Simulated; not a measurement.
# F6MoHg, PBE: a self-consistent calculation at fixed positions

Program: an electronic-structure code (development build), plane waves with its own PAW datasets. The cell is a known structure type with other elements put in, then strained and with its atoms displaced. It was generated, and needn't be a real material.

## Input

Lengths are in Å, energies in eV and positions fractional. Keys for the starting density, mixing and convergence are left out.

```yaml
crystal:
  lattice:
    - [5.141633, -0.019525, 0.002977]
    - [-2.587725, 4.495824, -0.00136]
    - [0.014033, -2.990567, 4.769594]
  atoms:
    - { symbol: F, position: [0.26836, 0.881089, 0.786966] }
    - { symbol: F, position: [0.925645, 0.156032, 0.779771] }
    - { symbol: F, position: [0.618092, 0.54636, 0.785427] }
    - { symbol: F, position: [0.781714, 0.159526, 0.216026] }
    - { symbol: F, position: [0.081222, 0.835742, 0.215658] }
    - { symbol: F, position: [0.376843, 0.463502, 0.211878] }
    - { symbol: Mo, position: [0.001289, 0.995622, 0.988677] }
    - { symbol: Hg, position: [0.517512, 0.020838, 0.503825] }
kpoints:
  mp_grid: { grid: [4, 5, 4], shift: [0.0, 0.0, 0.5] }
magnetization:
  spin_polarized: false
scf:
  occupations: { method: methfessel_paxton, width: 0.0114 }
  lower_state_search: "off"
hamiltonian:
  pseudopotentials: { kind: paw }
  xc: pbe
total_charge: -2
basis:
  ecutwfc: 420
```

## Result

- Free energy: -23599.7394 eV per cell, -2949.9674 eV per atom (its zero depends on the PAW datasets)
- Energy extrapolated to zero smearing: -23599.7394 eV per cell
- Valence electrons: 78
- k-points at the start of the run: 40
- Spin: not polarised

Electrons near each atom are the smooth valence density's integral over a sphere (radii in Å: F 0.96, Mo 1.40, Hg 1.40). The spheres may overlap, only waves up to 11 Å⁻¹ are summed, and the values aren't ionic charges.

| Atom | Electrons |
|---|---|
| F 1 | 6.82 |
| F 2 | 6.85 |
| F 3 | 6.83 |
| F 4 | 6.82 |
| F 5 | 6.80 |
| F 6 | 6.81 |
| Mo 7 | 14.11 |
| Hg 8 | 18.96 |

Long-wave Fourier components of the smooth valence density, as its integral over the cell times exp(-iG·r), in electrons:

| h k l | d, Å | Re | Im |
|---|---|---|---|
| 0 0 1 | 4.770 | 2.59 | 1.13 |
| 0 1 -1 | 4.280 | -3.10 | -0.19 |
| 1 -1 0 | 4.270 | -2.91 | 0.05 |
| 1 0 0 | 4.247 | -3.01 | 1.15 |
| 0 1 0 | 3.801 | 26.5 | -2.12 |
| 1 -1 1 | 3.796 | 26.5 | 0.87 |
| 1 0 -1 | 3.775 | 26.2 | -0.54 |
| 0 1 -2 | 2.797 | 18.0 | -2.02 |
| 1 -1 -1 | 2.793 | 18.0 | -0.81 |
| 1 0 1 | 2.789 | 17.3 | -3.04 |
| 1 -2 1 | 2.594 | 2.07 | 1.22 |
| 1 1 -1 | 2.577 | 3.07 | -1.38 |
| 2 -1 0 | 2.571 | 3.47 | 0.12 |
| 0 1 1 | 2.413 | -5.46 | 3.43 |

This state isn't known to be the ground state.
